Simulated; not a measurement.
# Cs2AgAuO6, PBE: a self-consistent calculation at fixed positions

Program: an electronic-structure code (development build), plane waves with its own PAW datasets. The cell is a known structure type with other elements put in, then strained and with its atoms displaced. It was generated, and needn't be a real material.

## Input

Lengths are in Å, energies in eV and positions fractional. Keys for the starting density, mixing and convergence are left out.

```yaml
crystal:
  lattice:
    - [0.00045, 4.570503, 4.469287]
    - [4.570425, 0.003531, 4.466206]
    - [4.595131, 4.592128, -0.021176]
  atoms:
    - { symbol: Cs, position: [0.244162, 0.239213, 0.255281] }
    - { symbol: Cs, position: [0.738717, 0.754827, 0.752935] }
    - { symbol: Ag, position: [0.495219, 0.505573, 0.502037] }
    - { symbol: Au, position: [0.993413, 0.995451, 0.998319] }
    - { symbol: O, position: [0.757502, 0.246105, 0.240648] }
    - { symbol: O, position: [0.247463, 0.761895, 0.239717] }
    - { symbol: O, position: [0.233523, 0.758123, 0.760317] }
    - { symbol: O, position: [0.743984, 0.245658, 0.769448] }
    - { symbol: O, position: [0.230446, 0.246839, 0.763994] }
    - { symbol: O, position: [0.739488, 0.747403, 0.273427] }
kpoints:
  mp_grid: { grid: [4, 4, 4], shift: [0.0, 0.0, 0.0] }
magnetization:
  spin_polarized: false
scf:
  occupations: { method: methfessel_paxton, width: 0.1203 }
  lower_state_search: "off"
hamiltonian:
  pseudopotentials: { kind: paw }
  xc: pbe
basis:
  ecutwfc: 420
```

## Result

- Free energy: -35470.2662 eV per cell, -3547.0266 eV per atom (its zero depends on the PAW datasets)
- Energy extrapolated to zero smearing: -35470.2603 eV per cell
- Valence electrons: 92
- k-points at the start of the run: 36
- Spin: not polarised

Electrons near each atom are the smooth valence density's integral over a sphere (radii in Å: Cs 1.40, Ag 1.40, Au 1.40, O 0.95). The spheres may overlap, only waves up to 11 Å⁻¹ are summed, and the values aren't ionic charges.

| Atom | Electrons |
|---|---|
| Cs 1 | 6.68 |
| Cs 2 | 6.68 |
| Ag 3 | 17.75 |
| Au 4 | 17.53 |
| O 5 | 5.33 |
| O 6 | 5.34 |
| O 7 | 5.37 |
| O 8 | 5.36 |
| O 9 | 5.36 |
| O 10 | 5.37 |

Long-wave Fourier components of the smooth valence density, as its integral over the cell times exp(-iG·r), in electrons:

| h k l | d, Å | Re | Im |
|---|---|---|---|
| 0 0 1 | 5.275 | 0.82 | 0.38 |
| 1 1 1 | 5.242 | 0.44 | 1.53 |
| 1 0 0 | 5.242 | 0.32 | 0.20 |
| 0 1 0 | 5.237 | 1.10 | 1.01 |
| 0 1 1 | 4.582 | 30.1 | -1.52 |
| 1 0 1 | 4.580 | 30.1 | 0.78 |
| 1 1 0 | 4.478 | 30.0 | -0.81 |
| 1 1 2 | 3.248 | 23.0 | 0.15 |
| 1 -1 0 | 3.230 | 22.9 | 1.10 |
| 1 0 -1 | 3.211 | 22.9 | -0.25 |
| 0 1 -1 | 3.208 | 22.9 | -1.16 |
| 2 1 1 | 3.196 | 22.6 | 1.84 |
| 1 2 1 | 3.194 | 22.5 | 0.51 |
| 0 1 2 | 2.767 | -2.00 | 1.28 |

This state isn't known to be the ground state.
